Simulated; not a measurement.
# Ba2Ti2O6, PBE +U: a self-consistent calculation at fixed positions

Program: an electronic-structure code (development build), plane waves with its own PAW datasets. The cell matches entry 1513252 of the Crystallography Open Database, at 0.993 times its volume per atom.

## Input

Lengths are in Å, energies in eV and positions fractional. Keys for the starting density, mixing and convergence are left out.

```yaml
crystal:
  lattice:
    - [3.98160655, 0.0, 4.03219356]
    - [0.0, 3.98160655, 0.0]
    - [3.98160655, 0.0, -4.03219356]
  atoms:
    - { symbol: Ba, position: [0.0, 0.0, 0.0] }
    - { symbol: Ba, position: [0.5, 0.0, 0.5] }
    - { symbol: Ti, position: [0.488, 0.5, 0.012] }
    - { symbol: Ti, position: [0.988, 0.5, 0.512] }
    - { symbol: O, position: [0.2715, 0.5, 0.2285] }
    - { symbol: O, position: [0.7715, 0.5, 0.7285] }
    - { symbol: O, position: [0.2665, 0.5, 0.7335] }
    - { symbol: O, position: [0.7665, 0.5, 0.2335] }
    - { symbol: O, position: [0.0165, 0.0, 0.4835] }
    - { symbol: O, position: [0.5165, 0.0, 0.9835] }
kpoints:
  mp_grid: { grid: [3, 5, 3], shift: [0.0, 0.5, 0.0] }
magnetization:
  spin_polarized: true
scf:
  occupations: { method: fermi_dirac, width: 0.0169 }
hamiltonian:
  pseudopotentials: { kind: paw }
  xc: pbe
  hubbard:
    projectors: all-electron-ortho-atomic
    sites: [{ species: Ti, l: d, u: 3.06, j: 0.77 }]
basis:
  ecutwfc: 420
```

## Result

- Free energy: -20314.9273 eV per cell, -2031.4927 eV per atom (its zero depends on the PAW datasets)
- Energy extrapolated to zero smearing: -20314.9273 eV per cell
- Valence electrons: 80
- k-points at the start of the run: 12
- Spin: collinear, with every site's spin moment under 0.01 μB

Electrons near each atom are the smooth valence density's integral over a sphere (radii in Å: Ba 1.40, Ti 1.40, O 0.95). The spheres may overlap, only waves up to 11 Å⁻¹ are summed, and the values aren't ionic charges.

| Atom | Electrons |
|---|---|
| Ba 1 | 7.46 |
| Ba 2 | 7.46 |
| Ti 3 | 12.00 |
| Ti 4 | 12.00 |
| O 5 | 5.77 |
| O 6 | 5.77 |
| O 7 | 5.72 |
| O 8 | 5.72 |
| O 9 | 5.72 |
| O 10 | 5.72 |

Long-wave Fourier components of the smooth valence density, as its integral over the cell times exp(-iG·r), in electrons:

| h k l | d, Å | Re | Im |
|---|---|---|---|
| 1 0 -1 | 4.032 | -16.8 | -1.14 |
| 0 1 0 | 3.982 | -17.0 | 0.00 |
| 1 0 1 | 3.982 | -17.0 | 0.00 |
| 0 0 2 | 2.833 | 11.2 | -4.46 |
| 1 1 -1 | 2.833 | 11.2 | 4.46 |
| 1 -1 -1 | 2.833 | 11.2 | 4.46 |
| 2 0 0 | 2.833 | 11.2 | 4.46 |
| 1 1 1 | 2.815 | 10.9 | 0.00 |
| 1 -1 1 | 2.815 | 10.9 | 0.00 |
| 0 1 2 | 2.308 | 13.7 | 6.73 |
| 0 1 -2 | 2.308 | 13.7 | -6.73 |
| 2 1 0 | 2.308 | 13.7 | -6.73 |
| 2 -1 0 | 2.308 | 13.7 | -6.73 |
| 2 0 -2 | 2.016 | 27.6 | -5.38 |

This state isn't known to be the ground state.
